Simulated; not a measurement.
# Ag2As4Ce2, a composed functional: a self-consistent calculation at fixed positions

Program: an electronic-structure code (development build), plane waves with its own PAW datasets. The cell is a crystal's, with a point defect. It was generated, and needn't be a real material.

## Input

Lengths are in Å, energies in eV and positions fractional. Keys for the starting density, mixing and convergence are left out.

```yaml
crystal:
  lattice:
    - [4.081801, 0.025038, -0.019945]
    - [0.025038, 4.093983, -0.070412]
    - [-0.051485, -0.181762, 10.342878]
  atoms:
    - { symbol: Ag, position: [0.778067, 0.316517, 0.980089] }
    - { symbol: Ag, position: [0.319054, 0.768637, 0.985769] }
    - { symbol: As, position: [0.249372, 0.275888, 0.192327] }
    - { symbol: As, position: [0.831804, 0.854922, 0.832759] }
    - { symbol: As, position: [0.270675, 0.253374, 0.765785] }
    - { symbol: Ce, position: [0.79286, 0.674016, 0.263536] }
    - { symbol: As, position: [0.803602, 0.232679, 0.504774] }
    - { symbol: Ce, position: [0.221747, 0.754178, 0.541574] }
kpoints:
  mp_grid: { grid: [5, 5, 2], shift: [0.0, 0.5, 0.5] }
magnetization:
  spin_polarized: false
scf:
  occupations: { method: fermi_dirac }
  lower_state_search: "off"
hamiltonian:
  pseudopotentials: { kind: paw }
  xc: { exchange: { pbe: 0.23, b88: 0.77 }, correlation: pbesol }
basis:
  ecutwfc: 420
```

## Result

- Free energy: -47923.3723 eV per cell, -5990.4215 eV per atom (its zero depends on the PAW datasets)
- Energy extrapolated to zero smearing: -47923.1438 eV per cell
- Valence electrons: 122
- k-points at the start of the run: 25
- Spin: not polarised

Electrons near each atom are the smooth valence density's integral over a sphere (radii in Å: Ag 1.40, As 1.40, Ce 1.40). The spheres may overlap, only waves up to 11 Å⁻¹ are summed, and the values aren't ionic charges.

| Atom | Electrons |
|---|---|
| Ag 1 | 18.25 |
| Ag 2 | 18.19 |
| As 3 | 14.22 |
| As 4 | 14.18 |
| As 5 | 13.95 |
| Ce 6 | 9.48 |
| As 7 | 14.28 |
| Ce 8 | 9.49 |

Long-wave Fourier components of the smooth valence density, as its integral over the cell times exp(-iG·r), in electrons:

| h k l | d, Å | Re | Im |
|---|---|---|---|
| 0 0 1 | 10.338 | 24.1 | 9.62 |
| 0 0 2 | 5.169 | 15.0 | 8.41 |
| 0 1 0 | 4.092 | -1.05 | -12.0 |
| 1 0 0 | 4.081 | 7.71 | -1.06 |
| 0 1 -1 | 3.851 | -0.17 | -4.76 |
| 1 0 -1 | 3.809 | -4.71 | -6.41 |
| 1 0 1 | 3.784 | -7.36 | -2.77 |
| 0 1 1 | 3.760 | -5.05 | 15.5 |
| 0 0 3 | 3.446 | -11.3 | 13.8 |
| 0 1 -2 | 3.264 | 8.47 | -0.47 |
| 1 0 -2 | 3.218 | 15.1 | 11.8 |
| 1 0 2 | 3.188 | -18.1 | 18.3 |
| 0 1 2 | 3.155 | -11.9 | 9.46 |
| 1 1 0 | 2.907 | 7.06 | -3.70 |

This state isn't known to be the ground state.
